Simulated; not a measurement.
# Cu2As2O7, PBEsol: a self-consistent calculation at fixed positions

Program: an electronic-structure code (development build), plane waves with its own PAW datasets. The cell matches entry 4505378 of the Crystallography Open Database, at 0.994 times its volume per atom.

## Input

Lengths are in Å, energies in eV and positions fractional. Keys for the starting density, mixing and convergence are left out.

```yaml
crystal:
  lattice:
    - [3.541891, 4.130152, 0.0]
    - [3.541891, -4.130152, 0.0]
    - [1.677378, 0.0, -4.557492]
  atoms:
    - { symbol: Cu, position: [0.314, 0.686, 0.5] }
    - { symbol: Cu, position: [0.686, 0.314, 0.5] }
    - { symbol: As, position: [0.204, 0.204, 0.095] }
    - { symbol: As, position: [0.796, 0.796, 0.905] }
    - { symbol: O, position: [0.0, 0.0, 0.0] }
    - { symbol: O, position: [0.397, 0.397, 0.762] }
    - { symbol: O, position: [0.603, 0.603, 0.238] }
    - { symbol: O, position: [0.39, 0.06, 0.303] }
    - { symbol: O, position: [0.94, 0.61, 0.697] }
    - { symbol: O, position: [0.61, 0.94, 0.697] }
    - { symbol: O, position: [0.06, 0.39, 0.303] }
kpoints:
  mp_grid: { grid: [4, 4, 4], shift: [0.0, 0.0, 0.0] }
magnetization:
  spin_polarized: false
scf:
  occupations: { method: cold, width: 0.0686 }
  lower_state_search: "off"
hamiltonian:
  pseudopotentials: { kind: paw }
  xc: pbesol
basis:
  ecutwfc: 420
```

## Result

- Free energy: -26721.1540 eV per cell, -2429.1958 eV per atom (its zero depends on the PAW datasets)
- Energy extrapolated to zero smearing: -26721.1518 eV per cell
- Valence electrons: 110
- k-points at the start of the run: 24
- Spin: not polarised

Electrons near each atom are the smooth valence density's integral over a sphere (radii in Å: Cu 1.40, As 1.40, O 0.95). The spheres may overlap, only waves up to 11 Å⁻¹ are summed, and the values aren't ionic charges.

| Atom | Electrons |
|---|---|
| Cu 1 | 18.87 |
| Cu 2 | 18.87 |
| As 3 | 16.48 |
| As 4 | 16.48 |
| O 5 | 5.99 |
| O 6 | 5.75 |
| O 7 | 5.75 |
| O 8 | 5.67 |
| O 9 | 5.67 |
| O 10 | 5.67 |
| O 11 | 5.67 |

Long-wave Fourier components of the smooth valence density, as its integral over the cell times exp(-iG·r), in electrons:

| h k l | d, Å | Re | Im |
|---|---|---|---|
| 0 1 0 | 5.179 | -7.76 | 0.00 |
| 1 0 0 | 5.179 | -7.76 | 0.00 |
| 0 0 1 | 4.558 | -14.2 | 0.00 |
| 1 -1 0 | 4.130 | 6.09 | 0.00 |
| 0 1 1 | 3.996 | 5.94 | 0.00 |
| 1 0 1 | 3.996 | 5.94 | 0.00 |
| 1 1 0 | 3.324 | 1.96 | 0.00 |
| 1 1 1 | 3.278 | -54.2 | 0.00 |
| 1 -1 1 | 3.060 | 44.5 | 0.00 |
| 1 -1 -1 | 3.060 | 44.5 | 0.00 |
| 0 1 -1 | 3.040 | 33.2 | 0.00 |
| 1 0 -1 | 3.040 | 33.2 | 0.00 |
| 0 2 0 | 2.590 | -20.2 | 0.00 |
| 2 0 0 | 2.590 | -20.2 | 0.00 |

This state isn't known to be the ground state.
